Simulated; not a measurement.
# LaSi2I2, PBEsol: a self-consistent calculation at fixed positions

Program: an electronic-structure code (development build), plane waves with its own PAW datasets. The cell is a known structure type with other elements put in, then strained and with its atoms displaced. It was generated, and needn't be a real material.

## Input

Lengths are in Å, energies in eV and positions fractional. Keys for the starting density, mixing and convergence are left out.

```yaml
crystal:
  lattice:
    - [-0.073365, 5.055863, 0.007026]
    - [5.027475, -0.073365, 0.002634]
    - [2.473964, 2.483004, -5.985931]
  atoms:
    - { symbol: La, position: [0.978816, 0.038116, 0.010503] }
    - { symbol: Si, position: [0.386177, 0.390607, 0.224849] }
    - { symbol: Si, position: [0.623145, 0.597879, 0.745986] }
    - { symbol: I, position: [0.797012, 0.256184, 0.497109] }
    - { symbol: I, position: [0.263551, 0.71715, 0.513864] }
kpoints:
  mp_grid: { grid: [4, 4, 3], shift: [0.0, 0.5, 0.5] }
magnetization:
  spin_polarized: false
scf:
  occupations: { method: fermi_dirac }
  lower_state_search: "off"
hamiltonian:
  pseudopotentials: { kind: paw }
  xc: pbesol
basis:
  ecutwfc: 420
```

## Result

- Free energy: -22267.0661 eV per cell, -4453.4132 eV per atom (its zero depends on the PAW datasets)
- Energy extrapolated to zero smearing: -22266.9952 eV per cell
- Valence electrons: 53
- k-points at the start of the run: 24
- Spin: not polarised

Electrons near each atom are the smooth valence density's integral over a sphere (radii in Å: La 1.40, Si 1.40, I 1.40). The spheres may overlap, only waves up to 11 Å⁻¹ are summed, and the values aren't ionic charges.

| Atom | Electrons |
|---|---|
| La 1 | 8.04 |
| Si 2 | 2.88 |
| Si 3 | 2.93 |
| I 4 | 15.10 |
| I 5 | 15.09 |

Long-wave Fourier components of the smooth valence density, as its integral over the cell times exp(-iG·r), in electrons:

| h k l | d, Å | Re | Im |
|---|---|---|---|
| 0 0 1 | 5.991 | -20.6 | 0.50 |
| 1 0 0 | 4.662 | 5.92 | 0.45 |
| 1 0 1 | 4.652 | 1.91 | 0.56 |
| 0 1 0 | 4.636 | -0.47 | -2.04 |
| 0 1 1 | 4.633 | 5.14 | -2.33 |
| 1 -1 0 | 3.617 | -14.5 | 7.97 |
| 1 1 1 | 3.513 | -14.4 | 2.59 |
| 1 0 -1 | 3.138 | 2.28 | 1.09 |
| 1 0 2 | 3.129 | 5.58 | 0.17 |
| 0 1 -1 | 3.128 | 8.95 | -0.39 |
| 0 1 2 | 3.125 | 5.12 | -1.20 |
| 1 -1 -1 | 3.098 | 23.8 | -3.13 |
| 1 -1 1 | 3.095 | 23.9 | -4.99 |
| 1 1 0 | 3.034 | 24.0 | -2.52 |

This state isn't known to be the ground state.
